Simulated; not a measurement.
# Sr2CO4, PBE: a self-consistent calculation at fixed positions

Program: an electronic-structure code (development build), plane waves with its own PAW datasets. The cell is a known structure type with other elements put in, then strained and with its atoms displaced. It was generated, and needn't be a real material.

## Input

Lengths are in Å, energies in eV and positions fractional. Keys for the starting density, mixing and convergence are left out.

```yaml
crystal:
  lattice:
    - [0.006352, 3.687194, -0.040248]
    - [3.594672, 0.006352, 0.025023]
    - [1.759228, 1.913177, -6.171956]
  atoms:
    - { symbol: Sr, position: [0.340495, 0.358765, 0.286617] }
    - { symbol: Sr, position: [0.642574, 0.625931, 0.721596] }
    - { symbol: C, position: [0.009885, 0.005133, 0.003384] }
    - { symbol: O, position: [0.484899, 0.975972, 0.989177] }
    - { symbol: O, position: [0.992542, 0.4982, 0.999582] }
    - { symbol: O, position: [0.155564, 0.174916, 0.680056] }
    - { symbol: O, position: [0.850606, 0.847526, 0.311858] }
kpoints:
  mp_grid: { grid: [5, 5, 3], shift: [0.0, 0.5, 0.5] }
magnetization:
  spin_polarized: false
scf:
  occupations: { method: fermi_dirac }
  lower_state_search: "off"
hamiltonian:
  pseudopotentials: { kind: paw }
  xc: pbe
basis:
  ecutwfc: 420
```

## Result

- Free energy: -9607.0949 eV per cell, -1372.4421 eV per atom (its zero depends on the PAW datasets)
- Energy extrapolated to zero smearing: -9607.0695 eV per cell
- Valence electrons: 48
- k-points at the start of the run: 38
- Spin: not polarised

Electrons near each atom are the smooth valence density's integral over a sphere (radii in Å: Sr 1.40, C 1.06, O 0.95). The spheres may overlap, only waves up to 11 Å⁻¹ are summed, and the values aren't ionic charges.

| Atom | Electrons |
|---|---|
| Sr 1 | 8.21 |
| Sr 2 | 8.24 |
| C 3 | 3.27 |
| O 4 | 5.63 |
| O 5 | 5.62 |
| O 6 | 5.57 |
| O 7 | 5.58 |

Long-wave Fourier components of the smooth valence density, as its integral over the cell times exp(-iG·r), in electrons:

| h k l | d, Å | Re | Im |
|---|---|---|---|
| 0 0 1 | 6.163 | 6.79 | 0.32 |
| 1 0 1 | 3.553 | -0.14 | -0.93 |
| 1 0 0 | 3.511 | 1.47 | -0.83 |
| 0 1 0 | 3.463 | -0.09 | -0.11 |
| 0 1 1 | 3.438 | 1.26 | 0.46 |
| 0 0 2 | 3.081 | -4.19 | 0.68 |
| 1 0 2 | 2.774 | 0.62 | -1.20 |
| 0 1 -1 | 2.724 | 0.50 | 1.62 |
| 1 0 -1 | 2.715 | 0.95 | 0.97 |
| 0 1 2 | 2.687 | 0.72 | 1.10 |
| 1 1 1 | 2.578 | 9.40 | -1.61 |
| 1 -1 0 | 2.569 | 9.11 | 0.50 |
| 1 -1 1 | 2.392 | -10.2 | -0.50 |
| 1 1 2 | 2.383 | -10.0 | -1.79 |

This state isn't known to be the ground state.
